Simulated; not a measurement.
# O16As8Rb8, PBE: a self-consistent calculation at fixed positions

Program: an electronic-structure code (development build), plane waves with its own PAW datasets. The cell is disordered. It was generated, and needn't be a real material.

## Input

Lengths are in Å, energies in eV and positions fractional. Keys for the starting density, mixing and convergence are left out.

```yaml
crystal:
  lattice:
    - [8.631592, 0.162592, -1.593336]
    - [0.56059, 10.318178, -0.291022]
    - [-0.962838, -0.471465, 7.340148]
  atoms:
    - { symbol: O, position: [0.307442, 0.361008, 0.977955] }
    - { symbol: O, position: [0.008823, 0.747764, 0.310032] }
    - { symbol: O, position: [0.493333, 0.131241, 0.671779] }
    - { symbol: O, position: [0.705086, 0.172129, 0.904426] }
    - { symbol: O, position: [0.91949, 0.22514, 0.213452] }
    - { symbol: O, position: [0.982227, 0.516397, 0.087655] }
    - { symbol: O, position: [0.455559, 0.863949, 0.593007] }
    - { symbol: O, position: [0.28887, 0.212847, 0.083004] }
    - { symbol: As, position: [0.121115, 0.333906, 0.198803] }
    - { symbol: As, position: [0.146069, 0.531716, 0.923474] }
    - { symbol: As, position: [0.208134, 0.626549, 0.262789] }
    - { symbol: As, position: [0.017164, 0.37237, 0.643844] }
    - { symbol: As, position: [0.022165, 0.516203, 0.392175] }
    - { symbol: As, position: [0.794659, 0.191664, 0.429951] }
    - { symbol: As, position: [0.730458, 0.435355, 0.608242] }
    - { symbol: As, position: [0.678676, 0.967781, 0.67472] }
    - { symbol: Rb, position: [0.612496, 0.680263, 0.854299] }
    - { symbol: Rb, position: [0.016869, 0.108797, 0.818801] }
    - { symbol: Rb, position: [0.430686, 0.98992, 0.264725] }
    - { symbol: Rb, position: [0.363583, 0.394107, 0.624568] }
    - { symbol: Rb, position: [0.168809, 0.769923, 0.702543] }
    - { symbol: Rb, position: [0.638497, 0.390591, 0.131558] }
    - { symbol: Rb, position: [0.831096, 0.964455, 0.138774] }
    - { symbol: Rb, position: [0.735957, 0.712713, 0.419259] }
    - { symbol: O, position: [0.342015, 0.441261, 0.249725] }
    - { symbol: O, position: [0.444006, 0.920601, 0.891026] }
    - { symbol: O, position: [0.246138, 0.144843, 0.492657] }
    - { symbol: O, position: [0.143743, 0.845459, 0.235612] }
    - { symbol: O, position: [0.596599, 0.219502, 0.543823] }
    - { symbol: O, position: [0.866989, 0.393975, 0.90952] }
    - { symbol: O, position: [0.517359, 0.524525, 0.416836] }
    - { symbol: O, position: [0.992422, 0.718725, 0.961702] }
kpoints:
  mp_grid: { grid: [2, 2, 3], shift: [0.0, 0.0, 0.0] }
magnetization:
  spin_polarized: false
scf:
  occupations: { method: fermi_dirac }
  lower_state_search: "off"
hamiltonian:
  pseudopotentials: { kind: paw }
  xc: pbe
basis:
  ecutwfc: 420
```

## Result

- Free energy: -74025.3884 eV per cell, -2313.2934 eV per atom (its zero depends on the PAW datasets)
- Energy extrapolated to zero smearing: -74025.0604 eV per cell
- Valence electrons: 288
- k-points at the start of the run: 8
- Spin: not polarised

Electrons near each atom are the smooth valence density's integral over a sphere (radii in Å: O 0.95, As 1.40, Rb 1.40). The spheres may overlap, only waves up to 11 Å⁻¹ are summed, and the values aren't ionic charges.

| Atom | Electrons |
|---|---|
| O 1 | 5.38 |
| O 2 | 5.42 |
| O 3 | 5.22 |
| O 4 | 5.28 |
| O 5 | 5.42 |
| O 6 | 5.47 |
| O 7 | 5.34 |
| O 8 | 5.36 |
| As 9 | 13.77 |
| As 10 | 13.95 |
| As 11 | 13.90 |
| As 12 | 14.01 |
| As 13 | 14.16 |
| As 14 | 13.79 |
| As 15 | 13.85 |
| As 16 | 13.64 |
| Rb 17 | 7.48 |
| Rb 18 | 7.50 |
| Rb 19 | 7.49 |
| Rb 20 | 7.55 |
| Rb 21 | 7.49 |
| Rb 22 | 7.51 |
| Rb 23 | 7.51 |
| Rb 24 | 7.51 |
| O 25 | 5.44 |
| O 26 | 5.30 |
| O 27 | 5.25 |
| O 28 | 5.31 |
| O 29 | 5.37 |
| O 30 | 5.38 |
| O 31 | 5.42 |
| O 32 | 5.36 |

Long-wave Fourier components of the smooth valence density, as the integral over the cell of the density times exp(-iG·r), in electrons:

| h k l | d, Å | Re | Im |
|---|---|---|---|
| 0 1 0 | 10.275 | -44.5 | -30.5 |
| 1 0 0 | 8.341 | 32.1 | -1.92 |
| 0 0 1 | 7.035 | -19.2 | -9.63 |
| 1 1 0 | 6.638 | -25.3 | 23.0 |
| 1 0 -1 | 6.422 | 41.3 | 0.13 |
| 1 -1 0 | 6.325 | -53.4 | 28.6 |
| 0 1 -1 | 6.030 | -5.11 | -9.45 |
| 1 1 -1 | 5.736 | -23.4 | 19.0 |
| 0 1 1 | 5.603 | 1.85 | 25.8 |
| 1 -1 -1 | 5.196 | 13.3 | 12.2 |
| 0 2 0 | 5.138 | 13.0 | 16.0 |
| 1 0 1 | 4.718 | -11.6 | -47.5 |
| 1 2 0 | 4.474 | -8.18 | -3.19 |
| 1 -1 1 | 4.329 | 11.0 | 1.16 |

This state isn't known to be the ground state.
